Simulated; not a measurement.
# BSc2C2ReN2F6, a composed functional: a self-consistent calculation at fixed positions

Program: an electronic-structure code (development build), plane waves with its own PAW datasets. The cell is a stack of two films. It was generated, and needn't be a real material.

## Input

Lengths are in Å, energies in eV and positions fractional. Keys for the starting density, mixing and convergence are left out.

```yaml
crystal:
  lattice:
    - [4.536295, -0.088902, -0.073583]
    - [-0.112244, 5.94327, -0.060563]
    - [-0.125521, -0.081826, 7.858068]
  atoms:
    - { symbol: B, position: [0.235346, 0.029439, 0.13792] }
    - { symbol: Sc, position: [0.730052, 0.316248, 0.054476] }
    - { symbol: Sc, position: [0.733264, 0.815628, 0.230795] }
    - { symbol: C, position: [0.192396, 0.838494, 0.213493] }
    - { symbol: C, position: [0.254981, 0.309778, 0.058472] }
    - { symbol: Re, position: [0.63039, 0.039644, 0.622886] }
    - { symbol: "N", position: [0.382698, 0.495196, 0.409613] }
    - { symbol: "N", position: [0.935341, 0.522366, 0.838219] }
    - { symbol: F, position: [0.907162, 0.262063, 0.520146] }
    - { symbol: F, position: [0.923094, 0.003765, 0.822535] }
    - { symbol: F, position: [0.89525, 0.785546, 0.490474] }
    - { symbol: F, position: [0.442078, 0.250285, 0.721705] }
    - { symbol: F, position: [0.410411, 0.025606, 0.435725] }
    - { symbol: F, position: [0.406047, 0.821016, 0.699446] }
kpoints:
  mp_grid: { grid: [4, 3, 3], shift: [0.0, 0.0, 0.0] }
magnetization:
  spin_polarized: false
scf:
  occupations: { method: fermi_dirac }
  lower_state_search: "off"
hamiltonian:
  pseudopotentials: { kind: paw }
  xc:
    exchange: { pbe: { weight: 1.0, kappa: 0.534, mu: 0.2786 } }
    correlation: lda
basis:
  ecutwfc: 420
```

## Result

- Free energy: -21722.6292 eV per cell, -1551.6164 eV per atom (its zero depends on the PAW datasets)
- Energy extrapolated to zero smearing: -21722.3376 eV per cell
- Valence electrons: 100
- k-points at the start of the run: 19
- Spin: not polarised

Electrons near each atom are the smooth valence density's integral over a sphere (radii in Å: B 1.15, Sc 1.40, C 1.06, Re 1.40, N 1.02, F 0.96). The spheres may overlap, only waves up to 11 Å⁻¹ are summed, and the values aren't ionic charges.

| Atom | Electrons |
|---|---|
| B 1 | 3.53 |
| Sc 2 | 9.55 |
| Sc 3 | 9.55 |
| C 4 | 4.07 |
| C 5 | 3.46 |
| Re 6 | 15.08 |
| N 7 | 4.13 |
| N 8 | 4.23 |
| F 9 | 6.66 |
| F 10 | 6.67 |
| F 11 | 6.67 |
| F 12 | 6.82 |
| F 13 | 6.85 |
| F 14 | 6.79 |

Long-wave Fourier components of the smooth valence density, as its integral over the cell times exp(-iG·r), in electrons:

| h k l | d, Å | Re | Im |
|---|---|---|---|
| 0 0 1 | 7.854 | -14.6 | 7.79 |
| 0 1 0 | 5.939 | 22.4 | -5.07 |
| 0 1 -1 | 4.787 | -22.6 | -12.8 |
| 0 1 1 | 4.689 | -3.78 | 0.77 |
| 1 0 0 | 4.532 | -7.46 | 15.5 |
| 1 0 -1 | 3.982 | 10.2 | 2.89 |
| 0 0 2 | 3.927 | -0.21 | -11.9 |
| 1 0 1 | 3.871 | 6.31 | -3.38 |
| 1 -1 0 | 3.672 | -8.11 | -0.35 |
| 1 1 0 | 3.537 | -6.04 | 8.90 |
| 1 -1 -1 | 3.344 | 8.77 | 3.92 |
| 1 -1 1 | 3.310 | 1.48 | -16.0 |
| 0 1 -2 | 3.308 | -1.44 | -6.48 |
| 1 1 -1 | 3.272 | 14.8 | -7.22 |

This state isn't known to be the ground state.
